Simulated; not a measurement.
# EuPd3B, r2SCANh: a self-consistent calculation at fixed positions

Program: an electronic-structure code (development build), plane waves with its own PAW datasets. The cell is strained, with displaced atoms. It was generated, and needn't be a real material.

## Input

Lengths are in Å, energies in eV and positions fractional. Keys for the starting density, mixing and convergence are left out.

```yaml
crystal:
  lattice:
    - [4.222826, -0.024353, -0.023938]
    - [-0.024353, 4.25589, -0.000227]
    - [-0.023938, -0.000227, 4.257981]
  atoms:
    - { symbol: Eu, position: [0.996893, 0.997395, 0.015271], spin: 7.0 }
    - { symbol: Pd, position: [0.98311, 0.496552, 0.487999], spin: 1.0 }
    - { symbol: Pd, position: [0.488739, 0.006556, 0.498886], spin: 1.0 }
    - { symbol: Pd, position: [0.491535, 0.496508, 0.007312], spin: 1.0 }
    - { symbol: B, position: [0.49223, 0.503996, 0.499119] }
kpoints:
  mp_grid: { grid: [3, 3, 3], shift: [0, 0, 0] }
magnetization:
  spin_polarized: true
scf:
  occupations: { method: fermi_dirac }
hamiltonian:
  pseudopotentials: { kind: paw }
  xc: r2scanh
basis:
  ecutwfc: 500
```

## Result

The hybrid ran on the mesh above. Its free energy and density were then corrected to a 4×4×4 mesh, by adding the change that an r2SCAN run showed between the two meshes.

- Free energy: -29894.1120 eV per cell, -5978.8224 eV per atom (its zero depends on the PAW datasets)
- Valence electrons: 74
- k-points at the start of the run: 14
- Spin: collinear
- Total spin moment of the cell: about 6.9 μB

Electrons near each atom are the smooth valence density's integral over a sphere (radii in Å: Eu 1.40, Pd 1.40, B 1.15). The spheres may overlap, only waves up to 11 Å⁻¹ are summed, and the values aren't ionic charges. The spin moments are the program's own, from other spheres that don't overlap.

| Atom | Electrons | Spin moment, μB |
|---|---|---|
| Eu 1 | 14.99 | 6.78 |
| Pd 2 | 17.60 | -0.01 |
| Pd 3 | 17.59 | -0.01 |
| Pd 4 | 17.59 | -0.01 |
| B 5 | 3.18 | 0.00 |

Long-wave Fourier components of the smooth valence density, as its integral over the cell times exp(-iG·r), in electrons:

| h k l | d, Å | Re | Im |
|---|---|---|---|
| 0 0 1 | 4.258 | -3.95 | -3.06 |
| 0 1 0 | 4.256 | -3.93 | -0.96 |
| 1 0 0 | 4.222 | -3.94 | -0.11 |
| 1 0 -1 | 3.015 | -0.62 | 0.41 |
| 1 -1 0 | 3.015 | -0.49 | -1.81 |
| 0 1 -1 | 3.010 | -0.65 | 0.19 |
| 0 1 1 | 3.010 | -0.69 | 1.02 |
| 1 0 1 | 2.981 | -0.49 | -1.96 |
| 1 1 0 | 2.980 | -0.56 | -0.58 |
| 1 -1 -1 | 2.470 | 36.2 | 2.60 |
| 1 -1 1 | 2.451 | 35.8 | 1.74 |
| 1 1 -1 | 2.451 | 35.9 | 2.93 |
| 1 1 1 | 2.432 | 35.5 | 2.06 |
| 0 0 2 | 2.129 | 31.2 | -0.68 |

This state isn't known to be the ground state.
